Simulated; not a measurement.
# TiO2H, HSE06: a self-consistent calculation at fixed positions

Program: an electronic-structure code (development build), plane waves with its own PAW datasets. The cell is a known structure type with other elements put in, at an estimated volume. It was generated, and needn't be a real material.

## Input

Lengths are in Å, energies in eV and positions fractional. Keys for the starting density, mixing and convergence are left out.

```yaml
crystal:
  lattice:
    - [2.93326608, 0.0, 0.0]
    - [-1.46663304, 2.54028509, 0.0]
    - [-1.46663304, 0.84675805, 4.50981261]
  atoms:
    - { symbol: Ti, position: [0.0, 0.0, 0.0], spin: 1.0 }
    - { symbol: O, position: [0.4051, 0.5949, 0.2153], spin: 0.0 }
    - { symbol: O, position: [0.5949, 0.4051, 0.7847], spin: 0.0 }
    - { symbol: H, position: [0.5, 0.5, 0.5], spin: 0.0 }
kpoints:
  mp_grid: { grid: [7, 7, 4], shift: [0, 0, 0] }
magnetization:
  spin_polarized: true
scf:
  occupations: { method: gaussian, width: 0.2546 }
hamiltonian:
  pseudopotentials: { kind: paw }
  xc: hse06
basis:
  ecutwfc: 420
```

## Result

- Free energy: -3652.7775 eV per cell, -913.1944 eV per atom (its zero depends on the PAW datasets)
- Energy extrapolated to zero smearing: -3652.7775 eV per cell
- Valence electrons: 25
- k-points at the start of the run: 60
- Spin: collinear
- Total spin moment of the cell: about 1.0 μB

Electrons near each atom are the smooth valence density's integral over a sphere (radii in Å: Ti 1.40, O 0.95, H 0.66). The spheres may overlap, only waves up to 11 Å⁻¹ are summed, and the values aren't ionic charges. The spin moments are the program's own, from other spheres that don't overlap.

| Atom | Electrons | Spin moment, μB |
|---|---|---|
| Ti 1 | 12.28 | 0.66 |
| O 2 | 5.93 | 0.00 |
| O 3 | 5.93 | 0.00 |
| H 4 | 0.68 | 0.02 |

Long-wave Fourier components of the smooth valence density, as its integral over the cell times exp(-iG·r), in electrons:

| h k l | d, Å | Re | Im |
|---|---|---|---|
| 0 0 1 | 4.510 | 10.8 | 0.00 |
| 0 1 0 | 2.497 | -0.68 | 0.00 |
| 1 0 0 | 2.497 | -0.68 | 0.00 |
| 1 -1 -1 | 2.497 | -0.68 | 0.00 |
| 0 1 1 | 2.378 | 9.14 | 0.00 |
| 1 0 -1 | 2.378 | 9.14 | 0.00 |
| 1 -1 0 | 2.378 | 9.14 | 0.00 |
| 0 0 2 | 2.255 | -0.63 | 0.00 |
| 0 1 -1 | 2.031 | 0.63 | 0.00 |
| 1 0 1 | 2.031 | 0.63 | 0.00 |
| 1 -1 -2 | 2.031 | 0.63 | 0.00 |
| 0 1 2 | 1.852 | 9.52 | 0.00 |
| 1 -1 1 | 1.852 | 9.52 | 0.00 |
| 1 0 -2 | 1.852 | 9.52 | 0.00 |

This state isn't known to be the ground state. A hybrid can settle in a wrong state on a partly filled d or f shell, so these values are doubtful.
